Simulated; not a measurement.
# SbCs2F6, PBE: a self-consistent calculation at fixed positions

Program: an electronic-structure code (development build), plane waves with its own PAW datasets. The cell is a known structure type with other elements put in, then strained and with its atoms displaced. It was generated, and needn't be a real material.

## Input

Lengths are in Å, energies in eV and positions fractional. Keys for the starting density, mixing and convergence are left out.

```yaml
crystal:
  lattice:
    - [0.004913, 4.613545, 4.586708]
    - [4.535966, 0.023979, 4.567642]
    - [4.546133, 4.604646, 0.013812]
  atoms:
    - { symbol: Sb, position: [0.003278, 0.007504, 0.995515] }
    - { symbol: Cs, position: [0.245728, 0.252357, 0.261372] }
    - { symbol: Cs, position: [0.74044, 0.746856, 0.76534] }
    - { symbol: F, position: [0.806153, 0.184726, 0.210021] }
    - { symbol: F, position: [0.199927, 0.790558, 0.205868] }
    - { symbol: F, position: [0.210011, 0.795255, 0.804601] }
    - { symbol: F, position: [0.807706, 0.199771, 0.801009] }
    - { symbol: F, position: [0.211033, 0.200154, 0.790367] }
    - { symbol: F, position: [0.79341, 0.805023, 0.209613] }
kpoints:
  mp_grid: { grid: [4, 4, 4], shift: [0.5, 0.5, 0.0] }
magnetization:
  spin_polarized: false
scf:
  occupations: { method: fermi_dirac }
  lower_state_search: "off"
hamiltonian:
  pseudopotentials: { kind: paw }
  xc: pbe
basis:
  ecutwfc: 420
```

## Result

- Free energy: -22678.8674 eV per cell, -2519.8742 eV per atom (its zero depends on the PAW datasets)
- Energy extrapolated to zero smearing: -22678.8330 eV per cell
- Valence electrons: 75
- k-points at the start of the run: 32
- Spin: not polarised

Electrons near each atom are the smooth valence density's integral over a sphere (radii in Å: Sb 1.40, Cs 1.40, F 0.96). The spheres may overlap, only waves up to 11 Å⁻¹ are summed, and the values aren't ionic charges.

| Atom | Electrons |
|---|---|
| Sb 1 | 15.37 |
| Cs 2 | 6.69 |
| Cs 3 | 6.69 |
| F 4 | 6.84 |
| F 5 | 6.78 |
| F 6 | 6.81 |
| F 7 | 6.83 |
| F 8 | 6.80 |
| F 9 | 6.78 |

Long-wave Fourier components of the smooth valence density, as its integral over the cell times exp(-iG·r), in electrons:

| h k l | d, Å | Re | Im |
|---|---|---|---|
| 1 1 1 | 5.292 | 25.3 | -0.82 |
| 1 0 0 | 5.284 | 23.3 | -0.63 |
| 0 0 1 | 5.271 | 23.0 | 0.04 |
| 0 1 0 | 5.255 | 24.0 | -0.18 |
| 1 0 1 | 4.597 | 15.8 | -0.43 |
| 1 1 0 | 4.570 | 15.4 | -0.69 |
| 0 1 1 | 4.539 | 15.9 | 0.39 |
| 2 1 1 | 3.253 | 9.33 | -0.73 |
| 1 1 2 | 3.235 | 9.28 | -0.23 |
| 0 1 -1 | 3.229 | 8.36 | 0.81 |
| 1 -1 0 | 3.224 | 9.20 | 2.07 |
| 1 0 -1 | 3.222 | 8.06 | 0.58 |
| 1 2 1 | 3.219 | 9.64 | -0.70 |
| 2 1 2 | 2.775 | 6.27 | -0.31 |

This state isn't known to be the ground state.
